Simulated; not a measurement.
# Ti2P2, PBE: a self-consistent calculation at fixed positions

Program: an electronic-structure code (development build), plane waves with its own PAW datasets. The cell is a known structure type with other elements put in, at an estimated volume. It was generated, and needn't be a real material.

## Input

Lengths are in Å, energies in eV and positions fractional. Keys for the starting density, mixing and convergence are left out.

```yaml
crystal:
  lattice:
    - [5.06958525, 2.53479262, 2.53479262]
    - [2.53479262, 5.06958525, 2.53479262]
    - [2.53479262, 2.53479262, 5.06958525]
  atoms:
    - { symbol: Ti, position: [0.0, 0.0, 0.0], spin: 1.0 }
    - { symbol: Ti, position: [0.5, 0.5, 0.5], spin: 1.0 }
    - { symbol: P, position: [0.25, 0.25, 0.25] }
    - { symbol: P, position: [0.75, 0.75, 0.75] }
kpoints:
  mp_grid: { grid: [6, 6, 6], shift: [0.0, 0.0, 0.0] }
magnetization:
  spin_polarized: true
scf:
  occupations: { method: fermi_dirac, width: 0.0832 }
hamiltonian:
  pseudopotentials: { kind: paw }
  xc: pbe
basis:
  ecutwfc: 420
```

## Result

- Free energy: -6515.1567 eV per cell, -1628.7892 eV per atom (its zero depends on the PAW datasets)
- Energy extrapolated to zero smearing: -6515.1279 eV per cell
- Valence electrons: 34
- k-points at the start of the run: 32
- Spin: collinear, with every site's spin moment under 0.01 μB

Electrons near each atom are the smooth valence density's integral over a sphere (radii in Å: Ti 1.40, P 1.39). The spheres may overlap, only waves up to 11 Å⁻¹ are summed, and the values aren't ionic charges.

| Atom | Electrons |
|---|---|
| Ti 1 | 10.96 |
| Ti 2 | 10.96 |
| P 3 | 4.78 |
| P 4 | 4.78 |

Long-wave Fourier components of the smooth valence density, as the integral over the cell of the density times exp(-iG·r), in electrons:

| h k l | d, Å | Re | Im |
|---|---|---|---|
| 1 0 1 | 2.927 | 10.8 | 0.00 |
| 0 1 1 | 2.927 | 10.8 | 0.00 |
| 1 1 0 | 2.927 | 10.8 | 0.00 |
| 2 2 2 | 2.927 | 10.8 | 0.00 |
| 2 1 1 | 2.535 | 14.7 | 0.00 |
| 1 1 2 | 2.535 | 14.7 | 0.00 |
| 1 2 1 | 2.535 | 14.7 | 0.00 |
| 0 1 -1 | 1.792 | 8.36 | 0.00 |
| 1 0 -1 | 1.792 | 8.36 | 0.00 |
| 1 -1 0 | 1.792 | 8.36 | 0.00 |
| 3 2 3 | 1.792 | 8.37 | 0.00 |
| 3 3 2 | 1.792 | 8.37 | 0.00 |
| 2 3 3 | 1.792 | 8.37 | 0.00 |
| 2 0 0 | 1.528 | 6.68 | 0.00 |

This state isn't known to be the ground state.
